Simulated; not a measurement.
# Br2CaAl2, Hartree-Fock: a self-consistent calculation at fixed positions

Program: an electronic-structure code (development build), plane waves with its own PAW datasets. The cell is a known structure type with other elements put in, then strained and with its atoms displaced. It was generated, and needn't be a real material.

## Input

Lengths are in Å, energies in eV and positions fractional. Keys for the starting density, mixing and convergence are left out.

```yaml
crystal:
  lattice:
    - [-0.042844, 4.641327, 0.021177]
    - [4.690876, -0.042844, -0.008425]
    - [2.334862, 2.271978, -6.101669]
  atoms:
    - { symbol: Br, position: [0.402176, 0.388564, 0.218296] }
    - { symbol: Br, position: [0.603328, 0.621643, 0.772756] }
    - { symbol: Ca, position: [0.045252, 0.008598, 0.978225] }
    - { symbol: Al, position: [0.7786, 0.316678, 0.495692] }
    - { symbol: Al, position: [0.263618, 0.710824, 0.517625] }
kpoints:
  mp_grid: { grid: [3, 3, 2], shift: [0, 0, 0] }
magnetization:
  spin_polarized: false
scf:
  occupations: { method: fermi_dirac }
hamiltonian:
  pseudopotentials: { kind: paw }
  xc: hf
basis:
  ecutwfc: 420
```

## Result

The hybrid ran on the mesh above. Its free energy and density were then corrected to a 4×4×3 mesh, by adding the change that a PBE run showed between the two meshes.

- Free energy: -8336.6802 eV per cell, -1667.3360 eV per atom (its zero depends on the PAW datasets)
- Valence electrons: 30
- k-points at the start of the run: 10
- Spin: not polarised

Electrons near each atom are the smooth valence density's integral over a sphere (radii in Å: Br 1.40, Ca 1.40, Al 1.40). The spheres may overlap, only waves up to 11 Å⁻¹ are summed, and the values aren't ionic charges.

| Atom | Electrons |
|---|---|
| Br 1 | 6.29 |
| Br 2 | 6.32 |
| Ca 3 | 8.14 |
| Al 4 | 1.76 |
| Al 5 | 1.78 |

Long-wave Fourier components of the smooth valence density, as its integral over the cell times exp(-iG·r), in electrons:

| h k l | d, Å | Re | Im |
|---|---|---|---|
| 0 0 1 | 6.108 | 5.87 | 1.37 |
| 0 1 1 | 4.384 | 0.46 | 0.62 |
| 0 1 0 | 4.374 | -0.89 | -0.19 |
| 1 0 0 | 4.351 | -0.60 | -1.97 |
| 1 0 1 | 4.325 | 0.19 | -0.96 |
| 1 -1 0 | 3.329 | 11.5 | -1.21 |
| 1 1 1 | 3.269 | 11.5 | -1.00 |
| 0 1 2 | 3.080 | 7.95 | 1.38 |
| 1 0 -1 | 3.074 | 7.47 | -2.49 |
| 0 1 -1 | 3.070 | 8.81 | -1.31 |
| 0 0 2 | 3.054 | 0.36 | 1.00 |
| 1 0 2 | 3.047 | 8.68 | 0.04 |
| 1 -1 -1 | 2.934 | 7.61 | -1.96 |
| 1 -1 1 | 2.913 | 6.22 | -0.44 |

This state isn't known to be the ground state.
